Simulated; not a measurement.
# F6PdCs2, RPBE: a self-consistent calculation at fixed positions

Program: an electronic-structure code (development build), plane waves with its own PAW datasets. The cell is a slab in vacuum. It was generated, and needn't be a real material.

## Input

Lengths are in Å, energies in eV and positions fractional. Keys for the starting density, mixing and convergence are left out.

```yaml
crystal:
  lattice:
    - [8.910243, 0.0, 0.0]
    - [-0.006153, 6.299486, 0.0]
    - [0.0, 0.0, 16.000194]
  atoms:
    - { symbol: F, position: [0.388647, 0.608397, 0.054799] }
    - { symbol: F, position: [0.89721, 0.098551, 0.038417] }
    - { symbol: F, position: [0.894817, 0.703011, 0.03619] }
    - { symbol: F, position: [0.390059, 0.198138, 0.072493] }
    - { symbol: F, position: [0.60537, 0.419561, 0.159322] }
    - { symbol: F, position: [0.164388, 0.38586, 0.154359] }
    - { symbol: Pd, position: [0.379217, 0.403399, 0.159576] }
    - { symbol: Cs, position: [0.636058, 0.885211, 0.145299] }
    - { symbol: Cs, position: [0.146098, 0.915205, 0.152069] }
kpoints:
  mp_grid: { grid: [2, 3, 1], shift: [0.5, 0.5, 0.0] }
magnetization:
  spin_polarized: false
scf:
  occupations: { method: fermi_dirac, width: 0.0404 }
  lower_state_search: "off"
hamiltonian:
  pseudopotentials: { kind: paw }
  xc: rpbe
basis:
  ecutwfc: 420
```

## Result

- Free energy: -23200.1082 eV per cell, -2577.7898 eV per atom (its zero depends on the PAW datasets)
- Energy extrapolated to zero smearing: -23200.0543 eV per cell
- Valence electrons: 78
- k-points at the start of the run: 3
- Spin: not polarised

Electrons near each atom are the smooth valence density's integral over a sphere (radii in Å: F 0.96, Pd 1.40, Cs 1.40). The spheres may overlap, only waves up to 11 Å⁻¹ are summed, and the values aren't ionic charges.

| Atom | Electrons |
|---|---|
| F 1 | 6.56 |
| F 2 | 6.45 |
| F 3 | 6.45 |
| F 4 | 6.64 |
| F 5 | 6.63 |
| F 6 | 6.66 |
| Pd 7 | 17.39 |
| Cs 8 | 6.69 |
| Cs 9 | 6.68 |

Long-wave Fourier components of the smooth valence density, as its integral over the cell times exp(-iG·r), in electrons:

| h k l | d, Å | Re | Im |
|---|---|---|---|
| 0 0 1 | 16.000 | 54.1 | -48.5 |
| 1 0 0 | 8.910 | -13.9 | -13.8 |
| 0 0 2 | 8.000 | 5.42 | -57.8 |
| 1 0 1 | 7.785 | -19.3 | 6.42 |
| 1 0 -1 | 7.785 | 5.90 | -20.5 |
| 0 1 0 | 6.300 | -13.0 | -8.65 |
| 1 0 2 | 5.953 | -5.99 | 21.5 |
| 1 0 -2 | 5.953 | 21.8 | -8.17 |
| 0 1 1 | 5.862 | -15.2 | 7.74 |
| 0 1 -1 | 5.862 | 2.32 | -15.4 |
| 0 0 3 | 5.333 | -24.7 | -29.0 |
| 1 -1 0 | 5.146 | 27.1 | 3.15 |
| 1 1 0 | 5.141 | 5.12 | 21.7 |
| 0 1 2 | 4.949 | -2.55 | 18.1 |

This state isn't known to be the ground state.
